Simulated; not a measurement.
# Sr2Ag2AsP, a composed functional: a self-consistent calculation at fixed positions

Program: an electronic-structure code (development build), plane waves with its own PAW datasets. The cell is a crystal's, with a point defect. It was generated, and needn't be a real material.

## Input

Lengths are in Å, energies in eV and positions fractional. Keys for the starting density, mixing and convergence are left out.

```yaml
crystal:
  lattice:
    - [4.490417, -0.072236, 0.100055]
    - [-2.307767, 3.955832, -0.08555]
    - [0.183166, -0.075088, 8.142691]
  atoms:
    - { symbol: Sr, position: [0.977627, 0.004715, 0.006267] }
    - { symbol: Sr, position: [0.021054, 0.019179, 0.504544] }
    - { symbol: Ag, position: [0.344909, 0.673852, 0.740108] }
    - { symbol: Ag, position: [0.658037, 0.340334, 0.251847] }
    - { symbol: As, position: [0.328169, 0.660316, 0.258014] }
    - { symbol: P, position: [0.672111, 0.335882, 0.754701] }
kpoints:
  mp_grid: { grid: [3, 3, 1], shift: [0, 0, 0] }
magnetization:
  spin_polarized: false
scf:
  occupations: { method: fermi_dirac }
hamiltonian:
  pseudopotentials: { kind: paw }
  xc: { preset: r2scan0, exx: 0.19 }
basis:
  ecutwfc: 500
```

## Result

The hybrid ran on the mesh above. Its free energy and density were then corrected to a 5×5×3 mesh, by adding the change that an r2SCAN run showed between the two meshes.

- Free energy: -27945.2873 eV per cell, -4657.5479 eV per atom (its zero depends on the PAW datasets)
- Valence electrons: 78
- k-points at the start of the run: 5
- Spin: not polarised

Electrons near each atom are the smooth valence density's integral over a sphere (radii in Å: Sr 1.40, Ag 1.40, As 1.40, P 1.39). The spheres may overlap, only waves up to 11 Å⁻¹ are summed, and the values aren't ionic charges.

| Atom | Electrons |
|---|---|
| Sr 1 | 8.00 |
| Sr 2 | 8.02 |
| Ag 3 | 18.17 |
| Ag 4 | 18.23 |
| As 5 | 14.22 |
| P 6 | 4.48 |

Long-wave Fourier components of the smooth valence density, as its integral over the cell times exp(-iG·r), in electrons:

| h k l | d, Å | Re | Im |
|---|---|---|---|
| 0 0 1 | 8.136 | -1.91 | -9.81 |
| 0 0 2 | 4.068 | -32.5 | -0.99 |
| 1 -1 0 | 3.946 | -8.59 | 8.29 |
| 0 1 0 | 3.918 | -10.6 | 7.24 |
| 1 0 0 | 3.841 | -11.4 | -7.62 |
| 1 -1 1 | 3.619 | -12.6 | 3.13 |
| 0 1 -1 | 3.554 | 13.5 | -6.43 |
| 1 0 1 | 3.514 | 12.1 | 6.47 |
| 0 1 1 | 3.506 | -11.9 | 5.03 |
| 1 -1 -1 | 3.486 | 13.8 | -3.48 |
| 1 0 -1 | 3.434 | -10.5 | -1.23 |
| 1 -1 2 | 2.902 | 26.3 | -6.50 |
| 0 1 -2 | 2.846 | 25.8 | -7.32 |
| 1 0 2 | 2.835 | 26.5 | 6.60 |

This state isn't known to be the ground state.
